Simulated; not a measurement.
# SiCe, a composed functional: a self-consistent calculation at fixed positions

Program: an electronic-structure code (development build), plane waves with its own PAW datasets. The cell is a known structure type with other elements put in, at an estimated volume. It was generated, and needn't be a real material.

## Input

Lengths are in Å, energies in eV and positions fractional. Keys for the starting density, mixing and convergence are left out.

```yaml
crystal:
  lattice:
    - [0.0, 2.924865, 2.924865]
    - [2.924865, 0.0, 2.924865]
    - [2.924865, 2.924865, 0.0]
  atoms:
    - { symbol: Si, position: [0.5, 0.5, 0.5] }
    - { symbol: Ce, position: [0.0, 0.0, 0.0] }
kpoints:
  mp_grid: { grid: [5, 5, 5], shift: [0.0, 0.0, 0.0] }
magnetization:
  spin_polarized: false
scf:
  occupations: { method: fermi_dirac }
  lower_state_search: standard
hamiltonian:
  pseudopotentials: { kind: paw }
  xc: { exchange: r2scan, correlation: pbe }
basis:
  ecutwfc: 500
```

## Result

- Free energy: -7229.0814 eV per cell, -3614.5407 eV per atom (its zero depends on the PAW datasets)
- Energy extrapolated to zero smearing: -7229.0492 eV per cell
- Valence electrons: 16
- k-points at the start of the run: 10
- Spin: not polarised

Electrons near each atom are the smooth valence density's integral over a sphere (radii in Å: Si 1.40, Ce 1.40). The spheres may overlap, only waves up to 11 Å⁻¹ are summed, and the values aren't ionic charges.

| Atom | Electrons |
|---|---|
| Si 1 | 3.42 |
| Ce 2 | 9.29 |

Long-wave Fourier components of the smooth valence density, as its integral over the cell times exp(-iG·r), in electrons:

| h k l | d, Å | Re | Im |
|---|---|---|---|
| 0 0 1 | 3.377 | 3.85 | 0.00 |
| 0 1 0 | 3.377 | 3.85 | 0.00 |
| 1 0 0 | 3.377 | 3.85 | 0.00 |
| 1 1 1 | 3.377 | 3.85 | 0.00 |
| 0 1 1 | 2.925 | 5.27 | 0.00 |
| 1 0 1 | 2.925 | 5.27 | 0.00 |
| 1 1 0 | 2.925 | 5.27 | 0.00 |
| 0 1 -1 | 2.068 | 1.70 | 0.00 |
| 1 0 -1 | 2.068 | 1.70 | 0.00 |
| 1 1 2 | 2.068 | 1.70 | 0.00 |
| 1 2 1 | 2.068 | 1.70 | 0.00 |
| 1 -1 0 | 2.068 | 1.70 | 0.00 |
| 2 1 1 | 2.068 | 1.70 | 0.00 |
| 0 1 2 | 1.764 | 0.83 | 0.00 |

This state isn't known to be the ground state.
